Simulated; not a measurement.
# Mn4Dy2Si4, PBE: a self-consistent calculation at fixed positions

Program: an electronic-structure code (development build), plane waves with its own PAW datasets. The cell is strained, with displaced atoms. It was generated, and needn't be a real material.

## Input

Lengths are in Å, energies in eV and positions fractional. Keys for the starting density, mixing and convergence are left out.

```yaml
crystal:
  lattice:
    - [-2.155898, 1.831746, 4.969825]
    - [4.041226, -0.069134, -0.075558]
    - [-0.138268, 7.79438, -0.227182]
  atoms:
    - { symbol: Mn, position: [0.514732, 0.236095, 0.597235] }
    - { symbol: Mn, position: [0.497655, 0.279532, 0.126009] }
    - { symbol: Mn, position: [0.488577, 0.752505, 0.871955] }
    - { symbol: Mn, position: [0.47913, 0.727294, 0.370142] }
    - { symbol: Dy, position: [0.999968, 0.019732, 0.00905] }
    - { symbol: Dy, position: [0.016815, 0.968352, 0.516814] }
    - { symbol: Si, position: [0.77609, 0.381927, 0.32206] }
    - { symbol: Si, position: [0.768766, 0.388396, 0.793185] }
    - { symbol: Si, position: [0.277471, 0.619675, 0.199185] }
    - { symbol: Si, position: [0.24905, 0.638403, 0.687095] }
kpoints:
  mp_grid: { grid: [4, 5, 3], shift: [0.5, 0.0, 0.5] }
magnetization:
  spin_polarized: false
scf:
  occupations: { method: gaussian, width: 0.1477 }
  lower_state_search: "off"
hamiltonian:
  pseudopotentials: { kind: paw }
  xc: pbe
basis:
  ecutwfc: 420
```

## Result

- Free energy: -39344.0509 eV per cell, -3934.4051 eV per atom (its zero depends on the PAW datasets)
- Energy extrapolated to zero smearing: -39343.6384 eV per cell
- Valence electrons: 116
- k-points at the start of the run: 30
- Spin: not polarised

Electrons near each atom are the smooth valence density's integral over a sphere (radii in Å: Mn 1.40, Dy 1.40, Si 1.40). The spheres may overlap, only waves up to 11 Å⁻¹ are summed, and the values aren't ionic charges.

| Atom | Electrons |
|---|---|
| Mn 1 | 15.00 |
| Mn 2 | 14.84 |
| Mn 3 | 14.78 |
| Mn 4 | 15.12 |
| Dy 5 | 17.90 |
| Dy 6 | 18.02 |
| Si 7 | 3.80 |
| Si 8 | 3.72 |
| Si 9 | 4.41 |
| Si 10 | 3.96 |

Long-wave Fourier components of the smooth valence density, as the integral over the cell of the density times exp(-iG·r), in electrons:

| h k l | d, Å | Re | Im |
|---|---|---|---|
| 0 0 1 | 7.400 | -2.27 | -1.04 |
| 1 0 0 | 4.979 | -18.7 | -3.41 |
| 1 0 1 | 4.906 | -0.23 | 3.91 |
| 1 -1 0 | 3.795 | 22.6 | -1.85 |
| 0 0 2 | 3.700 | 25.9 | -4.04 |
| 0 1 0 | 3.690 | 20.8 | 1.47 |
| 1 0 -1 | 3.636 | 2.39 | -1.83 |
| 1 -1 1 | 3.584 | 3.32 | 4.29 |
| 1 0 2 | 3.551 | 23.7 | -5.56 |
| 0 1 1 | 3.440 | -2.51 | 1.28 |
| 1 -1 -1 | 3.202 | 3.70 | 10.2 |
| 0 1 -1 | 3.179 | 1.18 | -6.59 |
| 1 -1 2 | 2.854 | -13.5 | -11.6 |
| 0 1 2 | 2.751 | -11.4 | -7.62 |

This state isn't known to be the ground state. Spin polarisation was switched off, and a magnetic state may lie much lower.
